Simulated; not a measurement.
# PClK2, PBE: a self-consistent calculation at fixed positions

Program: an electronic-structure code (development build), plane waves with its own PAW datasets. The cell is a known structure type with other elements put in, at an estimated volume. It was generated, and needn't be a real material.

## Input

Lengths are in Å, energies in eV and positions fractional. Keys for the starting density, mixing and convergence are left out.

```yaml
crystal:
  lattice:
    - [2.306168, 3.994396, 0.0]
    - [-2.306168, 3.994396, 0.0]
    - [-2.306168, 1.331462, 7.539491]
  atoms:
    - { symbol: P, position: [0.5, 0.0, 0.5] }
    - { symbol: Cl, position: [0.0, 0.0, 0.0] }
    - { symbol: K, position: [0.245, 0.51, 0.735] }
    - { symbol: K, position: [0.755, 0.49, 0.265] }
kpoints:
  mp_grid: { grid: [5, 5, 3], shift: [0.0, 0.5, 0.5] }
magnetization:
  spin_polarized: false
scf:
  occupations: { method: fermi_dirac }
  lower_state_search: "off"
hamiltonian:
  pseudopotentials: { kind: paw }
  xc: pbe
basis:
  ecutwfc: 420
```

## Result

- Free energy: -4912.8769 eV per cell, -1228.2192 eV per atom (its zero depends on the PAW datasets)
- Energy extrapolated to zero smearing: -4912.7597 eV per cell
- Valence electrons: 30
- k-points at the start of the run: 24
- Spin: not polarised

Electrons near each atom are the smooth valence density's integral over a sphere (radii in Å: P 1.39, Cl 1.28, K 1.40). The spheres may overlap, only waves up to 11 Å⁻¹ are summed, and the values aren't ionic charges.

| Atom | Electrons |
|---|---|
| P 1 | 4.01 |
| Cl 2 | 6.19 |
| K 3 | 7.84 |
| K 4 | 7.84 |

Long-wave Fourier components of the smooth valence density, as its integral over the cell times exp(-iG·r), in electrons:

| h k l | d, Å | Re | Im |
|---|---|---|---|
| 0 0 1 | 7.540 | 0.64 | 0.00 |
| 1 1 0 | 3.933 | 2.47 | 0.00 |
| 0 1 1 | 3.933 | 2.46 | 0.00 |
| 1 0 0 | 3.933 | 2.47 | 0.00 |
| 0 0 2 | 3.770 | -4.51 | 0.00 |
| 0 1 0 | 3.766 | -4.71 | 0.00 |
| 1 0 -1 | 3.766 | -4.72 | 0.00 |
| 1 1 1 | 3.766 | -4.72 | 0.00 |
| 1 1 -1 | 3.263 | 16.8 | 0.00 |
| 0 1 2 | 3.263 | 16.8 | 0.00 |
| 1 0 1 | 3.263 | 16.8 | 0.00 |
| 0 1 -1 | 2.994 | 3.42 | 0.00 |
| 1 0 -2 | 2.994 | 3.42 | 0.00 |
| 1 1 2 | 2.994 | 3.42 | 0.00 |

This state isn't known to be the ground state.
